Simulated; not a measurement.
# As4Pa2, r2SCAN: a self-consistent calculation at fixed positions

Program: an electronic-structure code (development build), plane waves with its own PAW datasets. The cell matches entry 8000223 of the Crystallography Open Database, at 1.025 times its volume per atom.

## Input

Lengths are in Å, energies in eV and positions fractional. Keys for the starting density, mixing and convergence are left out.

```yaml
crystal:
  lattice:
    - [4.000618, 0.0, 0.0]
    - [0.0, 4.000618, 0.0]
    - [0.0, 0.0, 8.193807]
  atoms:
    - { symbol: As, position: [0.0, 0.5, 0.33] }
    - { symbol: As, position: [0.5, 0.0, 0.67] }
    - { symbol: As, position: [0.0, 0.0, 0.0] }
    - { symbol: As, position: [0.5, 0.5, 0.0] }
    - { symbol: Pa, position: [0.0, 0.5, 0.735] }
    - { symbol: Pa, position: [0.5, 0.0, 0.265] }
kpoints:
  mp_grid: { grid: [5, 5, 3], shift: [0.0, 0.0, 0.5] }
magnetization:
  spin_polarized: false
scf:
  occupations: { method: fermi_dirac }
  lower_state_search: "off"
hamiltonian:
  pseudopotentials: { kind: paw }
  xc: r2scan
basis:
  ecutwfc: 500
```

## Result

- Free energy: -46779.4122 eV per cell, -7796.5687 eV per atom (its zero depends on the PAW datasets)
- Energy extrapolated to zero smearing: -46779.3555 eV per cell
- Valence electrons: 86
- k-points at the start of the run: 12
- Spin: not polarised

Electrons near each atom are the smooth valence density's integral over a sphere (radii in Å: As 1.40, Pa 1.40). The spheres may overlap, only waves up to 11 Å⁻¹ are summed, and the values aren't ionic charges.

| Atom | Electrons |
|---|---|
| As 1 | 14.31 |
| As 2 | 14.31 |
| As 3 | 14.20 |
| As 4 | 14.20 |
| Pa 5 | 9.68 |
| Pa 6 | 9.68 |

Long-wave Fourier components of the smooth valence density, as its integral over the cell times exp(-iG·r), in electrons:

| h k l | d, Å | Re | Im |
|---|---|---|---|
| 0 0 1 | 8.194 | 12.5 | 0.00 |
| 0 0 2 | 4.097 | -3.29 | 0.00 |
| 0 1 1 | 3.595 | 0.00 | 7.50 |
| 0 1 -1 | 3.595 | 0.00 | -7.50 |
| 1 0 1 | 3.595 | 0.00 | -7.50 |
| 1 0 -1 | 3.595 | 0.00 | 7.50 |
| 0 1 2 | 2.862 | 0.00 | -15.1 |
| 0 1 -2 | 2.862 | 0.00 | 15.1 |
| 1 0 2 | 2.862 | 0.00 | 15.1 |
| 1 0 -2 | 2.862 | 0.00 | -15.1 |
| 1 1 0 | 2.829 | -8.21 | 0.00 |
| 1 -1 0 | 2.829 | -8.21 | 0.00 |
| 0 0 3 | 2.731 | 39.7 | 0.00 |
| 1 1 1 | 2.674 | 28.2 | 0.00 |

This state isn't known to be the ground state.
